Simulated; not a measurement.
# Cu6P4O16, a composed functional: a self-consistent calculation at fixed positions

Program: an electronic-structure code (development build), plane waves with its own PAW datasets. The cell is disordered. It was generated, and needn't be a real material.

## Input

Lengths are in Å, energies in eV and positions fractional. Keys for the starting density, mixing and convergence are left out.

```yaml
crystal:
  lattice:
    - [7.091812, 1.150759, -0.283328]
    - [-0.064652, 6.66581, -0.647424]
    - [-0.187585, -1.519471, 6.648936]
  atoms:
    - { symbol: Cu, position: [0.419401, 0.834495, 0.07506] }
    - { symbol: Cu, position: [0.806921, 0.55236, 0.513258] }
    - { symbol: Cu, position: [0.653569, 0.104619, 0.783487] }
    - { symbol: Cu, position: [0.084174, 0.837074, 0.572381] }
    - { symbol: Cu, position: [0.193705, 0.500953, 0.205873] }
    - { symbol: Cu, position: [0.802248, 0.639213, 0.097777] }
    - { symbol: P, position: [0.067881, 0.902996, 0.203488] }
    - { symbol: P, position: [0.990611, 0.263039, 0.695612] }
    - { symbol: P, position: [0.9317, 0.233462, 0.070694] }
    - { symbol: P, position: [0.35423, 0.435325, 0.849381] }
    - { symbol: O, position: [0.94872, 0.892938, 0.891209] }
    - { symbol: O, position: [0.775389, 0.937543, 0.41222] }
    - { symbol: O, position: [0.537167, 0.740972, 0.381371] }
    - { symbol: O, position: [0.099255, 0.240053, 0.363355] }
    - { symbol: O, position: [0.25892, 0.140272, 0.988431] }
    - { symbol: O, position: [0.64493, 0.759788, 0.817198] }
    - { symbol: O, position: [0.512361, 0.176331, 0.117796] }
    - { symbol: O, position: [0.24747, 0.448674, 0.538841] }
    - { symbol: O, position: [0.419143, 0.179079, 0.494809] }
    - { symbol: O, position: [0.050925, 0.597175, 0.787707] }
    - { symbol: O, position: [0.388431, 0.945852, 0.59097] }
    - { symbol: O, position: [0.751669, 0.999036, 0.088057] }
    - { symbol: O, position: [0.641106, 0.463234, 0.777832] }
    - { symbol: O, position: [0.464136, 0.612721, 0.609415] }
    - { symbol: O, position: [0.517157, 0.445243, 0.329751] }
    - { symbol: O, position: [0.845261, 0.175663, 0.349666] }
kpoints:
  mp_grid: { grid: [3, 3, 3], shift: [0.0, 0.0, 0.5] }
magnetization:
  spin_polarized: false
scf:
  occupations: { method: fermi_dirac }
  lower_state_search: "off"
hamiltonian:
  pseudopotentials: { kind: paw }
  xc: { exchange: b88, correlation: vwn5 }
basis:
  ecutwfc: 420
```

## Result

- Free energy: -52252.8033 eV per cell, -2009.7232 eV per atom (its zero depends on the PAW datasets)
- Energy extrapolated to zero smearing: -52252.5283 eV per cell
- Valence electrons: 230
- k-points at the start of the run: 14
- Spin: not polarised

Electrons near each atom are the smooth valence density's integral over a sphere (radii in Å: Cu 1.40, P 1.39, O 0.95). The spheres may overlap, only waves up to 11 Å⁻¹ are summed, and the values aren't ionic charges.

| Atom | Electrons |
|---|---|
| Cu 1 | 17.99 |
| Cu 2 | 17.99 |
| Cu 3 | 18.00 |
| Cu 4 | 18.03 |
| Cu 5 | 18.10 |
| Cu 6 | 18.08 |
| P 7 | 4.11 |
| P 8 | 3.95 |
| P 9 | 4.24 |
| P 10 | 3.91 |
| O 11 | 5.42 |
| O 12 | 5.32 |
| O 13 | 5.28 |
| O 14 | 5.41 |
| O 15 | 5.36 |
| O 16 | 5.36 |
| O 17 | 5.29 |
| O 18 | 5.35 |
| O 19 | 5.25 |
| O 20 | 5.40 |
| O 21 | 5.26 |
| O 22 | 5.39 |
| O 23 | 5.39 |
| O 24 | 5.27 |
| O 25 | 5.28 |
| O 26 | 5.39 |

Long-wave Fourier components of the smooth valence density, as its integral over the cell times exp(-iG·r), in electrons:

| h k l | d, Å | Re | Im |
|---|---|---|---|
| 1 0 0 | 7.094 | -2.64 | 15.8 |
| 0 0 1 | 6.464 | -4.35 | -6.64 |
| 0 1 0 | 6.302 | -6.86 | 27.6 |
| 0 1 -1 | 5.413 | 11.0 | -14.7 |
| 1 1 0 | 5.045 | -16.9 | 9.07 |
| 1 0 -1 | 4.917 | -0.21 | 8.64 |
| 1 1 -1 | 4.674 | -6.75 | -12.2 |
| 1 0 1 | 4.650 | -29.1 | -1.42 |
| 1 -1 0 | 4.436 | -7.80 | -3.51 |
| 1 -1 1 | 4.009 | 11.4 | 8.83 |
| 0 1 1 | 3.950 | 15.1 | 19.8 |
| 2 0 0 | 3.547 | -13.4 | -3.46 |
| 1 1 1 | 3.521 | -25.8 | 14.9 |
| 1 -1 -1 | 3.385 | -28.5 | 24.7 |

This state isn't known to be the ground state.
